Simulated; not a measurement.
# H4Ca8N4, PBE: a self-consistent calculation at fixed positions

Program: an electronic-structure code (development build), plane waves with its own PAW datasets. The cell is a slab in vacuum. It was generated, and needn't be a real material.

## Input

Lengths are in Å, energies in eV and positions fractional. Keys for the starting density, mixing and convergence are left out.

```yaml
crystal:
  lattice:
    - [7.280036, 0.0, 0.0]
    - [3.625582, 6.297462, 0.0]
    - [0.0, 0.0, 14.971365]
  atoms:
    - { symbol: H, position: [0.119365, 0.140823, 0.144183] }
    - { symbol: H, position: [0.631828, 0.150423, 0.130124] }
    - { symbol: H, position: [0.263962, 0.314144, 0.344989] }
    - { symbol: H, position: [0.120383, 0.60449, 0.111861] }
    - { symbol: Ca, position: [0.44748, 0.488475, 0.252406] }
    - { symbol: Ca, position: [0.294933, 0.759835, 0.049371] }
    - { symbol: Ca, position: [0.284537, 0.339058, 0.059263] }
    - { symbol: Ca, position: [0.794064, 0.313201, 0.048734] }
    - { symbol: Ca, position: [0.991954, 0.437779, 0.238173] }
    - { symbol: Ca, position: [0.801494, 0.794197, 0.049743] }
    - { symbol: Ca, position: [0.448084, 0.968388, 0.234746] }
    - { symbol: Ca, position: [0.987543, 0.976185, 0.242461] }
    - { symbol: "N", position: [0.755106, 0.794054, 0.360833] }
    - { symbol: "N", position: [0.28447, 0.804902, 0.353075] }
    - { symbol: "N", position: [0.638645, 0.595664, 0.132013] }
    - { symbol: "N", position: [0.778299, 0.316399, 0.346473] }
kpoints:
  mp_grid: { grid: [3, 3, 1], shift: [0.5, 0.0, 0.0] }
magnetization:
  spin_polarized: false
scf:
  occupations: { method: fermi_dirac }
  lower_state_search: "off"
hamiltonian:
  pseudopotentials: { kind: paw }
  xc: pbe
basis:
  ecutwfc: 420
```

## Result

- Free energy: -16124.5219 eV per cell, -1007.7826 eV per atom (its zero depends on the PAW datasets)
- Energy extrapolated to zero smearing: -16124.2244 eV per cell
- Valence electrons: 104
- k-points at the start of the run: 5
- Spin: not polarised

Electrons near each atom are the smooth valence density's integral over a sphere (radii in Å: H 0.66, Ca 1.40, N 1.02). The spheres may overlap, only waves up to 11 Å⁻¹ are summed, and the values aren't ionic charges.

| Atom | Electrons |
|---|---|
| H 1 | 0.64 |
| H 2 | 0.62 |
| H 3 | 0.56 |
| H 4 | 0.70 |
| Ca 5 | 8.47 |
| Ca 6 | 8.47 |
| Ca 7 | 8.57 |
| Ca 8 | 8.60 |
| Ca 9 | 8.44 |
| Ca 10 | 8.44 |
| Ca 11 | 8.41 |
| Ca 12 | 8.45 |
| N 13 | 4.18 |
| N 14 | 4.31 |
| N 15 | 4.64 |
| N 16 | 4.29 |

Long-wave Fourier components of the smooth valence density, as the integral over the cell of the density times exp(-iG·r), in electrons:

| h k l | d, Å | Re | Im |
|---|---|---|---|
| 0 0 1 | 14.971 | 33.9 | -69.3 |
| 0 0 2 | 7.486 | -11.4 | -17.8 |
| 1 0 0 | 6.309 | -0.74 | 2.22 |
| 0 1 0 | 6.298 | -7.51 | 6.18 |
| 1 1 0 | 6.297 | 5.72 | -7.20 |
| 1 0 1 | 5.814 | 0.20 | 0.41 |
| 1 0 -1 | 5.814 | -0.65 | -1.31 |
| 0 1 1 | 5.805 | -3.59 | 3.79 |
| 0 1 -1 | 5.805 | -9.81 | -3.22 |
| 1 1 1 | 5.804 | -7.37 | -2.66 |
| 1 1 -1 | 5.804 | 6.79 | 4.84 |
| 0 0 3 | 4.990 | 19.8 | -5.27 |
| 1 0 2 | 4.824 | -1.13 | 4.37 |
| 1 0 -2 | 4.824 | 1.67 | 2.07 |

This state isn't known to be the ground state.
